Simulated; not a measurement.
# Sc2Ge2Au2, a composed functional: a self-consistent calculation at fixed positions

Program: an electronic-structure code (development build), plane waves with its own PAW datasets. The cell matches entry 1510169 of the Crystallography Open Database, at 0.981 times its volume per atom.

## Input

Lengths are in Å, energies in eV and positions fractional. Keys for the starting density, mixing and convergence are left out.

```yaml
crystal:
  lattice:
    - [2.140041, 3.706659, 0.0]
    - [-2.140041, 3.706659, 0.0]
    - [0.0, 0.0, 6.801121]
  atoms:
    - { symbol: Sc, position: [0.0, 0.0, 0.0012] }
    - { symbol: Sc, position: [0.0, 0.0, 0.5012] }
    - { symbol: Ge, position: [0.3333, 0.3334, 0.298] }
    - { symbol: Ge, position: [0.6666, 0.6667, 0.798] }
    - { symbol: Au, position: [0.3333, 0.3334, 0.7] }
    - { symbol: Au, position: [0.6666, 0.6667, 0.2] }
kpoints:
  mp_grid: { grid: [5, 5, 3], shift: [0.0, 0.0, 0.0] }
magnetization:
  spin_polarized: false
scf:
  occupations: { method: methfessel_paxton, width: 0.0768 }
  lower_state_search: "off"
hamiltonian:
  pseudopotentials: { kind: paw }
  xc: { exchange: { rpw86: 0.11, slater: 0.89 }, correlation: lyp }
basis:
  ecutwfc: 420
```

## Result

- Free energy: -38168.2599 eV per cell, -6361.3767 eV per atom (its zero depends on the PAW datasets)
- Energy extrapolated to zero smearing: -38168.2599 eV per cell
- Valence electrons: 88
- k-points at the start of the run: 24
- Spin: not polarised

Electrons near each atom are the smooth valence density's integral over a sphere (radii in Å: Sc 1.40, Ge 1.40, Au 1.40). The spheres may overlap, only waves up to 11 Å⁻¹ are summed, and the values aren't ionic charges.

| Atom | Electrons |
|---|---|
| Sc 1 | 9.60 |
| Sc 2 | 9.60 |
| Ge 3 | 13.23 |
| Ge 4 | 13.23 |
| Au 5 | 18.14 |
| Au 6 | 18.14 |

Long-wave Fourier components of the smooth valence density, as its integral over the cell times exp(-iG·r), in electrons:

| h k l | d, Å | Re | Im |
|---|---|---|---|
| 0 1 0 | 3.707 | -9.69 | 0.01 |
| 1 0 0 | 3.707 | -9.69 | -0.01 |
| 1 1 0 | 3.707 | -9.68 | 0.00 |
| 0 0 2 | 3.401 | -24.0 | -3.62 |
| 0 1 1 | 3.255 | 3.85 | 11.9 |
| 0 1 -1 | 3.255 | -3.84 | 11.9 |
| 1 0 1 | 3.255 | 3.84 | 11.9 |
| 1 0 -1 | 3.255 | -3.85 | 11.9 |
| 1 1 1 | 3.255 | -3.84 | -11.9 |
| 1 1 -1 | 3.255 | 3.84 | -11.9 |
| 0 1 2 | 2.506 | 25.5 | 0.57 |
| 0 1 -2 | 2.506 | 25.5 | -0.58 |
| 1 0 2 | 2.506 | 25.5 | 0.58 |
| 1 0 -2 | 2.506 | 25.5 | -0.57 |

This state isn't known to be the ground state.
